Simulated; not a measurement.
# Se4Fe3, a composed functional: a self-consistent calculation at fixed positions

Program: an electronic-structure code (development build), plane waves with its own PAW datasets. The cell is a crystal's, with a point defect. It was generated, and needn't be a real material.

## Input

Lengths are in Å, energies in eV and positions fractional. Keys for the starting density, mixing and convergence are left out.

```yaml
crystal:
  lattice:
    - [-0.062007, 3.45798, 0.011421]
    - [2.888629, -1.762047, 5.733285]
    - [6.190391, -0.108709, -0.066306]
  atoms:
    - { symbol: Se, position: [0.361355, 0.757101, 0.931305] }
    - { symbol: Se, position: [0.582816, 0.233224, 0.045979] }
    - { symbol: Se, position: [0.247551, 0.489591, 0.784006] }
    - { symbol: Fe, position: [0.65383, 0.496906, 0.220808] }
    - { symbol: Se, position: [0.804255, 0.715015, 0.521784] }
    - { symbol: Fe, position: [0.127493, 0.265414, 0.514233] }
    - { symbol: Fe, position: [0.527932, 0.00417, 0.520726] }
kpoints:
  mp_grid: { grid: [5, 3, 3], shift: [0.0, 0.0, 0.5] }
magnetization:
  spin_polarized: false
scf:
  occupations: { method: fermi_dirac }
  lower_state_search: "off"
hamiltonian:
  pseudopotentials: { kind: paw }
  xc: { exchange: r2scan, correlation: pbe }
basis:
  ecutwfc: 500
```

## Result

- Free energy: -35358.4490 eV per cell, -5051.2070 eV per atom (its zero depends on the PAW datasets)
- Energy extrapolated to zero smearing: -35358.3069 eV per cell
- Valence electrons: 112
- k-points at the start of the run: 23
- Spin: not polarised

Electrons near each atom are the smooth valence density's integral over a sphere (radii in Å: Se 1.40, Fe 1.40). The spheres may overlap, only waves up to 11 Å⁻¹ are summed, and the values aren't ionic charges.

| Atom | Electrons |
|---|---|
| Se 1 | 15.34 |
| Se 2 | 15.21 |
| Se 3 | 15.55 |
| Fe 4 | 15.71 |
| Se 5 | 15.35 |
| Fe 6 | 15.57 |
| Fe 7 | 15.80 |

Long-wave Fourier components of the smooth valence density, as its integral over the cell times exp(-iG·r), in electrons:

| h k l | d, Å | Re | Im |
|---|---|---|---|
| 0 1 0 | 5.769 | -16.4 | -2.10 |
| 0 0 1 | 5.569 | -10.6 | 6.42 |
| 0 1 1 | 5.334 | -23.0 | 1.87 |
| 0 1 -1 | 3.344 | -3.26 | -1.32 |
| 1 0 0 | 3.316 | -23.7 | -0.23 |
| 1 -1 0 | 3.306 | -3.00 | 3.90 |
| 0 2 1 | 3.192 | -7.83 | -1.05 |
| 0 1 2 | 3.090 | 16.6 | -5.29 |
| 1 -1 -1 | 3.063 | 7.52 | 0.55 |
| 1 0 1 | 2.972 | 6.92 | -0.83 |
| 0 2 0 | 2.885 | -8.72 | -2.30 |
| 0 0 2 | 2.784 | 27.1 | -5.02 |
| 1 0 -1 | 2.740 | -38.3 | -12.2 |
| 1 -2 -1 | 2.671 | 23.7 | -1.39 |

This state isn't known to be the ground state.
